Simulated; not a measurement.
# HgOs2P2, PBE: a self-consistent calculation at fixed positions

Program: an electronic-structure code (development build), plane waves with its own PAW datasets. The cell is a known structure type with other elements put in, then strained and with its atoms displaced. It was generated, and needn't be a real material.

## Input

Lengths are in Å, energies in eV and positions fractional. Keys for the starting density, mixing and convergence are left out.

```yaml
crystal:
  lattice:
    - [0.055917, 4.212127, 0.040332]
    - [4.229761, 0.055917, 0.005958]
    - [2.135878, 2.086901, -5.022602]
  atoms:
    - { symbol: Hg, position: [0.998577, 0.011503, 0.997534] }
    - { symbol: Os, position: [0.771558, 0.249139, 0.484459] }
    - { symbol: Os, position: [0.241325, 0.779662, 0.484901] }
    - { symbol: P, position: [0.327723, 0.382219, 0.242657] }
    - { symbol: P, position: [0.628928, 0.622004, 0.764426] }
kpoints:
  mp_grid: { grid: [5, 5, 4], shift: [0.5, 0.5, 0.5] }
magnetization:
  spin_polarized: false
scf:
  occupations: { method: fermi_dirac }
  lower_state_search: "off"
hamiltonian:
  pseudopotentials: { kind: paw }
  xc: pbe
basis:
  ecutwfc: 420
```

## Result

- Free energy: -38092.4881 eV per cell, -7618.4976 eV per atom (its zero depends on the PAW datasets)
- Energy extrapolated to zero smearing: -38092.4342 eV per cell
- Valence electrons: 62
- k-points at the start of the run: 50
- Spin: not polarised

Electrons near each atom are the smooth valence density's integral over a sphere (radii in Å: Hg 1.40, Os 1.40, P 1.39). The spheres may overlap, only waves up to 11 Å⁻¹ are summed, and the values aren't ionic charges.

| Atom | Electrons |
|---|---|
| Hg 1 | 18.46 |
| Os 2 | 14.88 |
| Os 3 | 14.82 |
| P 4 | 5.06 |
| P 5 | 4.67 |

Long-wave Fourier components of the smooth valence density, as its integral over the cell times exp(-iG·r), in electrons:

| h k l | d, Å | Re | Im |
|---|---|---|---|
| 0 0 1 | 5.045 | -8.59 | -2.26 |
| 1 0 0 | 3.912 | 14.0 | -0.38 |
| 0 1 0 | 3.903 | 13.2 | -1.23 |
| 0 1 1 | 3.897 | 8.78 | -0.71 |
| 1 0 1 | 3.860 | 8.26 | -0.26 |
| 1 1 1 | 3.024 | -2.37 | 0.42 |
| 1 -1 0 | 2.945 | -2.02 | 0.63 |
| 1 0 -1 | 2.652 | 11.5 | 0.45 |
| 0 1 -1 | 2.635 | 11.2 | -0.68 |
| 0 1 2 | 2.629 | 14.2 | -0.39 |
| 1 1 0 | 2.611 | 25.9 | -2.80 |
| 1 0 2 | 2.604 | 13.6 | 0.79 |
| 1 1 2 | 2.576 | 26.6 | 0.59 |
| 1 -1 -1 | 2.556 | 25.1 | -0.06 |

This state isn't known to be the ground state.
